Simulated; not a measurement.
# Fe2Cu4Si2S7Te, PBE: a self-consistent calculation at fixed positions

Program: an electronic-structure code (development build), plane waves with its own PAW datasets. The cell is a crystal's, with a point defect. It was generated, and needn't be a real material.

## Input

Lengths are in Å, energies in eV and positions fractional. Keys for the starting density, mixing and convergence are left out.

```yaml
crystal:
  lattice:
    - [7.757904, 0.008536, 0.039546]
    - [0.00727, 6.478451, 0.037876]
    - [0.032481, 0.036523, 6.213427]
  atoms:
    - { symbol: Fe, position: [0.950302, 0.335414, 0.833541] }
    - { symbol: Fe, position: [0.483087, 0.645554, 0.37994] }
    - { symbol: Cu, position: [0.239374, 0.148821, 0.338907] }
    - { symbol: Cu, position: [0.271347, 0.84266, 0.8471] }
    - { symbol: Cu, position: [0.766418, 0.185313, 0.359648] }
    - { symbol: Cu, position: [0.763854, 0.825772, 0.838071] }
    - { symbol: Si, position: [0.030566, 0.666678, 0.342585] }
    - { symbol: Si, position: [0.494187, 0.34703, 0.910935] }
    - { symbol: S, position: [0.991338, 0.371506, 0.474727] }
    - { symbol: S, position: [0.480905, 0.65666, 0.025168] }
    - { symbol: S, position: [0.994026, 0.631987, 0.016257] }
    - { symbol: S, position: [0.5054, 0.349022, 0.54466] }
    - { symbol: Te, position: [0.290906, 0.159444, 0.979655] }
    - { symbol: S, position: [0.216971, 0.820008, 0.561481] }
    - { symbol: S, position: [0.683331, 0.145462, 0.994155] }
    - { symbol: S, position: [0.765295, 0.840197, 0.49269] }
kpoints:
  mp_grid: { grid: [3, 3, 3], shift: [0.5, 0.0, 0.0] }
magnetization:
  spin_polarized: false
scf:
  occupations: { method: fermi_dirac }
  lower_state_search: "off"
hamiltonian:
  pseudopotentials: { kind: paw }
  xc: pbe
basis:
  ecutwfc: 420
```

## Result

- Free energy: -50023.3536 eV per cell, -3126.4596 eV per atom (its zero depends on the PAW datasets)
- Energy extrapolated to zero smearing: -50023.0116 eV per cell
- Valence electrons: 174
- k-points at the start of the run: 14
- Spin: not polarised

Electrons near each atom are the smooth valence density's integral over a sphere (radii in Å: Fe 1.40, Cu 1.40, Si 1.40, S 1.32, Te 1.40). The spheres may overlap, only waves up to 11 Å⁻¹ are summed, and the values aren't ionic charges.

| Atom | Electrons |
|---|---|
| Fe 1 | 15.40 |
| Fe 2 | 15.58 |
| Cu 3 | 18.52 |
| Cu 4 | 19.47 |
| Cu 5 | 18.53 |
| Cu 6 | 18.54 |
| Si 7 | 3.81 |
| Si 8 | 4.58 |
| S 9 | 5.58 |
| S 10 | 5.55 |
| S 11 | 5.51 |
| S 12 | 5.42 |
| Te 13 | 14.79 |
| S 14 | 5.94 |
| S 15 | 5.55 |
| S 16 | 5.35 |

Long-wave Fourier components of the smooth valence density, as its integral over the cell times exp(-iG·r), in electrons:

| h k l | d, Å | Re | Im |
|---|---|---|---|
| 1 0 0 | 7.758 | -2.71 | -6.73 |
| 0 1 0 | 6.478 | 18.6 | -7.68 |
| 0 0 1 | 6.213 | 5.58 | 5.54 |
| 1 1 0 | 4.978 | -1.07 | -25.7 |
| 1 -1 0 | 4.967 | -0.19 | 6.37 |
| 1 0 1 | 4.874 | 1.10 | 4.42 |
| 1 0 -1 | 4.825 | 8.62 | -21.4 |
| 0 1 1 | 4.511 | -18.6 | 10.9 |
| 0 1 -1 | 4.458 | 33.0 | 6.15 |
| 1 1 1 | 3.914 | -19.2 | -9.73 |
| 1 -1 -1 | 3.884 | -5.94 | -0.72 |
| 2 0 0 | 3.879 | -41.2 | 21.2 |
| 1 -1 1 | 3.875 | -1.05 | -22.3 |
| 1 1 -1 | 3.855 | -20.2 | 9.44 |

This state isn't known to be the ground state.
